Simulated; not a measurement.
# F6TiAgSnSe4Cu2Hg, LDA: a self-consistent calculation at fixed positions

Program: an electronic-structure code (development build), plane waves with its own PAW datasets. The cell is a stack of two films. It was generated, and needn't be a real material.

## Input

Lengths are in Å, energies in eV and positions fractional. Keys for the starting density, mixing and convergence are left out.

```yaml
crystal:
  lattice:
    - [7.995436, -0.019883, -0.05334]
    - [-1.84513, 6.205066, 0.004556]
    - [-0.045342, -0.008499, 6.864602]
  atoms:
    - { symbol: F, position: [0.45358, 0.556632, 0.243605], spin: 0.0 }
    - { symbol: F, position: [0.601387, 0.13742, 0.22756], spin: 0.0 }
    - { symbol: Ti, position: [0.307059, 0.4649, 0.051813], spin: 1.0 }
    - { symbol: F, position: [0.825731, 0.515761, 0.2639], spin: 0.0 }
    - { symbol: F, position: [0.218105, 0.117389, 0.154185], spin: 0.0 }
    - { symbol: F, position: [0.165026, 0.597495, 0.220725], spin: 0.0 }
    - { symbol: F, position: [0.889299, 0.09556, 0.220871], spin: 0.0 }
    - { symbol: Ag, position: [0.03173, 0.829438, 0.249443], spin: 0.0 }
    - { symbol: Sn, position: [0.20882, 0.70903, 0.533035], spin: 0.0 }
    - { symbol: Se, position: [0.108864, 0.292463, 0.547119], spin: 0.0 }
    - { symbol: Se, position: [0.055092, 0.81473, 0.828041], spin: 0.0 }
    - { symbol: Se, position: [0.585481, 0.775099, 0.571833], spin: 0.0 }
    - { symbol: Se, position: [0.551227, 0.306186, 0.859148], spin: 0.0 }
    - { symbol: Cu, position: [0.203702, 0.188965, 0.847357], spin: 1.0 }
    - { symbol: Cu, position: [0.70822, 0.68886, 0.824173], spin: 1.0 }
    - { symbol: Hg, position: [0.703258, 0.164818, 0.540518], spin: 0.0 }
kpoints:
  mp_grid: { grid: [3, 3, 3], shift: [0.0, 0.0, 0.5] }
magnetization:
  spin_polarized: true
scf:
  occupations: { method: fermi_dirac }
hamiltonian:
  pseudopotentials: { kind: paw }
  xc: lda
basis:
  ecutwfc: 420
```

## Result

- Free energy: -68710.0752 eV per cell, -4294.3797 eV per atom (its zero depends on the PAW datasets)
- Energy extrapolated to zero smearing: -68709.9216 eV per cell
- Valence electrons: 209
- k-points at the start of the run: 14
- Spin: collinear, with every site's spin moment under 0.01 μB

Electrons near each atom are the smooth valence density's integral over a sphere (radii in Å: F 0.96, Ti 1.40, Ag 1.40, Sn 1.40, Se 1.40, Cu 1.40, Hg 1.40). The spheres may overlap, only waves up to 11 Å⁻¹ are summed, and the values aren't ionic charges.

| Atom | Electrons |
|---|---|
| F 1 | 6.68 |
| F 2 | 6.52 |
| Ti 3 | 11.40 |
| F 4 | 6.54 |
| F 5 | 6.62 |
| F 6 | 6.72 |
| F 7 | 6.53 |
| Ag 8 | 18.05 |
| Sn 9 | 12.21 |
| Se 10 | 14.86 |
| Se 11 | 14.99 |
| Se 12 | 15.08 |
| Se 13 | 14.78 |
| Cu 14 | 18.73 |
| Cu 15 | 18.51 |
| Hg 16 | 18.46 |

Long-wave Fourier components of the smooth valence density, as its integral over the cell times exp(-iG·r), in electrons:

| h k l | d, Å | Re | Im |
|---|---|---|---|
| 1 0 0 | 7.658 | 11.7 | -9.79 |
| 0 0 1 | 6.864 | -5.28 | 12.9 |
| 0 1 0 | 6.200 | -0.15 | 2.28 |
| 1 -1 0 | 5.684 | 26.3 | -7.97 |
| 1 0 -1 | 5.146 | 6.43 | 0.23 |
| 1 0 1 | 5.077 | -8.71 | -33.4 |
| 0 1 -1 | 4.607 | -12.9 | -6.88 |
| 0 1 1 | 4.595 | -3.59 | -3.91 |
| 1 -1 -1 | 4.394 | 34.6 | -59.1 |
| 1 -1 1 | 4.361 | 43.5 | -11.2 |
| 1 1 0 | 4.257 | 8.33 | 20.8 |
| 2 0 0 | 3.829 | -16.7 | -67.2 |
| 2 -1 0 | 3.779 | 6.88 | -34.0 |
| 1 1 -1 | 3.633 | -23.5 | 33.5 |

This state isn't known to be the ground state.
